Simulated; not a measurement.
# TaGa3, PBEsol: a self-consistent calculation at fixed positions

Program: an electronic-structure code (development build), plane waves with its own PAW datasets. The cell is strained, with displaced atoms. It was generated, and needn't be a real material.

## Input

Lengths are in Å, energies in eV and positions fractional. Keys for the starting density, mixing and convergence are left out.

```yaml
crystal:
  lattice:
    - [-0.012567, 3.83928, -0.017564]
    - [3.84702, -0.012567, 0.003119]
    - [1.91365, 1.933493, -4.400663]
  atoms:
    - { symbol: Ta, position: [0.98955, 0.014976, 0.012347] }
    - { symbol: Ga, position: [0.753967, 0.244807, 0.503706] }
    - { symbol: Ga, position: [0.262962, 0.738813, 0.494431] }
    - { symbol: Ga, position: [0.535746, 0.486919, 0.993017] }
kpoints:
  mp_grid: { grid: [5, 5, 4], shift: [0.0, 0.0, 0.5] }
magnetization:
  spin_polarized: false
scf:
  occupations: { method: cold, width: 0.1966 }
  lower_state_search: "off"
hamiltonian:
  pseudopotentials: { kind: paw }
  xc: pbesol
basis:
  ecutwfc: 420
```

## Result

- Free energy: -21036.7569 eV per cell, -5259.1892 eV per atom (its zero depends on the PAW datasets)
- Energy extrapolated to zero smearing: -21036.7554 eV per cell
- Valence electrons: 52
- k-points at the start of the run: 50
- Spin: not polarised

Electrons near each atom are the smooth valence density's integral over a sphere (radii in Å: Ta 1.40, Ga 1.40). The spheres may overlap, only waves up to 11 Å⁻¹ are summed, and the values aren't ionic charges.

| Atom | Electrons |
|---|---|
| Ta 1 | 11.23 |
| Ga 2 | 12.18 |
| Ga 3 | 12.18 |
| Ga 4 | 12.29 |

Long-wave Fourier components of the smooth valence density, as its integral over the cell times exp(-iG·r), in electrons:

| h k l | d, Å | Re | Im |
|---|---|---|---|
| 0 0 1 | 4.393 | -1.56 | -0.38 |
| 1 0 1 | 3.530 | -1.89 | 1.70 |
| 0 1 0 | 3.526 | -2.41 | -1.59 |
| 0 1 1 | 3.522 | -1.14 | -2.55 |
| 1 0 0 | 3.506 | -2.38 | 2.76 |
| 1 -1 0 | 2.726 | -3.17 | 0.16 |
| 1 1 1 | 2.709 | -2.89 | -1.53 |
| 1 0 2 | 2.339 | -2.77 | 0.66 |
| 0 1 -1 | 2.332 | -3.45 | -0.39 |
| 0 1 2 | 2.329 | -4.53 | -2.50 |
| 1 -1 1 | 2.325 | 27.4 | -3.17 |
| 1 0 -1 | 2.318 | -2.20 | 2.65 |
| 1 1 2 | 2.311 | 27.5 | -1.08 |
| 1 -1 -1 | 2.309 | 26.8 | -3.29 |

This state isn't known to be the ground state.
